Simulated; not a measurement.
# LuTlNi4, r2SCAN +U: a self-consistent calculation at fixed positions

Program: an electronic-structure code (development build), plane waves with its own PAW datasets. The cell is a known structure type with other elements put in, at an estimated volume. It was generated, and needn't be a real material.

## Input

Lengths are in Å, energies in eV and positions fractional. Keys for the starting density, mixing and convergence are left out.

```yaml
crystal:
  lattice:
    - [0.0, 3.592844, 3.592844]
    - [3.592844, 0.0, 3.592844]
    - [3.592844, 3.592844, 0.0]
  atoms:
    - { symbol: Lu, position: [0.75, 0.75, 0.75] }
    - { symbol: Tl, position: [0.0, 0.0, 0.0] }
    - { symbol: Ni, position: [0.37437, 0.37437, 0.37437] }
    - { symbol: Ni, position: [0.87689, 0.37437, 0.37437] }
    - { symbol: Ni, position: [0.37437, 0.37437, 0.87689] }
    - { symbol: Ni, position: [0.37437, 0.87689, 0.37437] }
kpoints:
  mp_grid: { grid: [4, 4, 4], shift: [0.0, 0.0, 0.0] }
magnetization:
  spin_polarized: false
scf:
  occupations: { method: fermi_dirac, width: 0.1293 }
  lower_state_search: "off"
hamiltonian:
  pseudopotentials: { kind: paw }
  xc: r2scan
  hubbard:
    projectors: all-electron-ortho-atomic
    sites: [{ species: Lu, l: f, u_eff: 4.11 }]
basis:
  ecutwfc: 500
```

## Result

- Free energy: -49584.7645 eV per cell, -8264.1274 eV per atom (its zero depends on the PAW datasets)
- Energy extrapolated to zero smearing: -49584.6359 eV per cell
- Valence electrons: 110
- k-points at the start of the run: 8
- Spin: not polarised

Electrons near each atom are the smooth valence density's integral over a sphere (radii in Å: Lu 1.40, Tl 1.40, Ni 1.38). The spheres may overlap, only waves up to 11 Å⁻¹ are summed, and the values aren't ionic charges.

| Atom | Electrons |
|---|---|
| Lu 1 | 22.87 |
| Tl 2 | 11.38 |
| Ni 3 | 17.66 |
| Ni 4 | 17.66 |
| Ni 5 | 17.66 |
| Ni 6 | 17.66 |

Eigenvalues of the Hubbard occupation matrices (for one spin):

- Lu 1 4f: 1.00 1.00 1.00 1.00 1.00 1.00 1.00

Long-wave Fourier components of the smooth valence density, as its integral over the cell times exp(-iG·r), in electrons:

| h k l | d, Å | Re | Im |
|---|---|---|---|
| 0 0 1 | 4.149 | -12.5 | -2.05 |
| 0 1 0 | 4.149 | -12.5 | -2.05 |
| 1 0 0 | 4.149 | -12.5 | -2.05 |
| 1 1 1 | 4.149 | -12.5 | 2.05 |
| 0 1 1 | 3.593 | -11.1 | 0.00 |
| 1 0 1 | 3.593 | -11.1 | 0.00 |
| 1 1 0 | 3.593 | -11.1 | 0.00 |
| 0 1 -1 | 2.541 | 21.0 | 0.00 |
| 1 0 -1 | 2.541 | 21.0 | 0.00 |
| 1 1 2 | 2.541 | 21.0 | 0.00 |
| 1 -1 0 | 2.541 | 21.0 | 0.00 |
| 1 2 1 | 2.541 | 21.0 | 0.00 |
| 2 1 1 | 2.541 | 21.0 | 0.00 |
| 0 1 2 | 2.167 | 20.3 | -29.3 |

This state isn't known to be the ground state.
